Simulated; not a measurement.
# In4Ca4, PBE: a self-consistent calculation at fixed positions

Program: an electronic-structure code (development build), plane waves with its own PAW datasets. The cell is disordered. It was generated, and needn't be a real material.

## Input

Lengths are in Å, energies in eV and positions fractional. Keys for the starting density, mixing and convergence are left out.

```yaml
crystal:
  lattice:
    - [6.845139, -1.454862, 0.379239]
    - [-1.82518, 6.768605, -0.394223]
    - [-0.8571, -1.254026, 5.817405]
  atoms:
    - { symbol: In, position: [0.284841, 0.960297, 0.702029] }
    - { symbol: In, position: [0.549667, 0.498711, 0.829142] }
    - { symbol: In, position: [0.508908, 0.231938, 0.354586] }
    - { symbol: In, position: [0.136101, 0.5183, 0.874024] }
    - { symbol: Ca, position: [0.504601, 0.776291, 0.303829] }
    - { symbol: Ca, position: [0.910372, 0.650195, 0.271734] }
    - { symbol: Ca, position: [0.805454, 0.008949, 0.831146] }
    - { symbol: Ca, position: [0.092165, 0.294069, 0.357076] }
kpoints:
  mp_grid: { grid: [3, 3, 3], shift: [0.0, 0.0, 0.5] }
magnetization:
  spin_polarized: false
scf:
  occupations: { method: fermi_dirac }
  lower_state_search: "off"
hamiltonian:
  pseudopotentials: { kind: paw }
  xc: pbe
basis:
  ecutwfc: 420
```

## Result

- Free energy: -29659.3602 eV per cell, -3707.4200 eV per atom (its zero depends on the PAW datasets)
- Energy extrapolated to zero smearing: -29659.2697 eV per cell
- Valence electrons: 92
- k-points at the start of the run: 14
- Spin: not polarised

Electrons near each atom are the smooth valence density's integral over a sphere (radii in Å: In 1.40, Ca 1.40). The spheres may overlap, only waves up to 11 Å⁻¹ are summed, and the values aren't ionic charges.

| Atom | Electrons |
|---|---|
| In 1 | 11.39 |
| In 2 | 11.45 |
| In 3 | 11.44 |
| In 4 | 11.49 |
| Ca 5 | 8.48 |
| Ca 6 | 8.44 |
| Ca 7 | 8.39 |
| Ca 8 | 8.43 |

Long-wave Fourier components of the smooth valence density, as its integral over the cell times exp(-iG·r), in electrons:

| h k l | d, Å | Re | Im |
|---|---|---|---|
| 1 0 0 | 6.148 | -8.41 | -7.37 |
| 0 1 0 | 6.016 | -7.69 | -0.68 |
| 1 -1 0 | 5.954 | -1.41 | -1.22 |
| 0 0 1 | 5.787 | -1.90 | 4.26 |
| 0 1 -1 | 4.875 | -7.21 | 3.69 |
| 1 0 -1 | 4.611 | -1.62 | 3.63 |
| 1 -1 1 | 4.387 | -0.59 | 11.0 |
| 1 -1 -1 | 3.947 | 3.86 | 7.25 |
| 1 0 1 | 3.904 | 12.1 | 4.03 |
| 0 1 1 | 3.704 | -12.3 | 9.45 |
| 1 1 0 | 3.537 | -6.22 | 2.27 |
| 2 -1 0 | 3.498 | -7.90 | 23.3 |
| 1 1 -1 | 3.427 | 5.36 | -8.80 |
| 1 -2 0 | 3.426 | -2.22 | 0.86 |

This state isn't known to be the ground state.
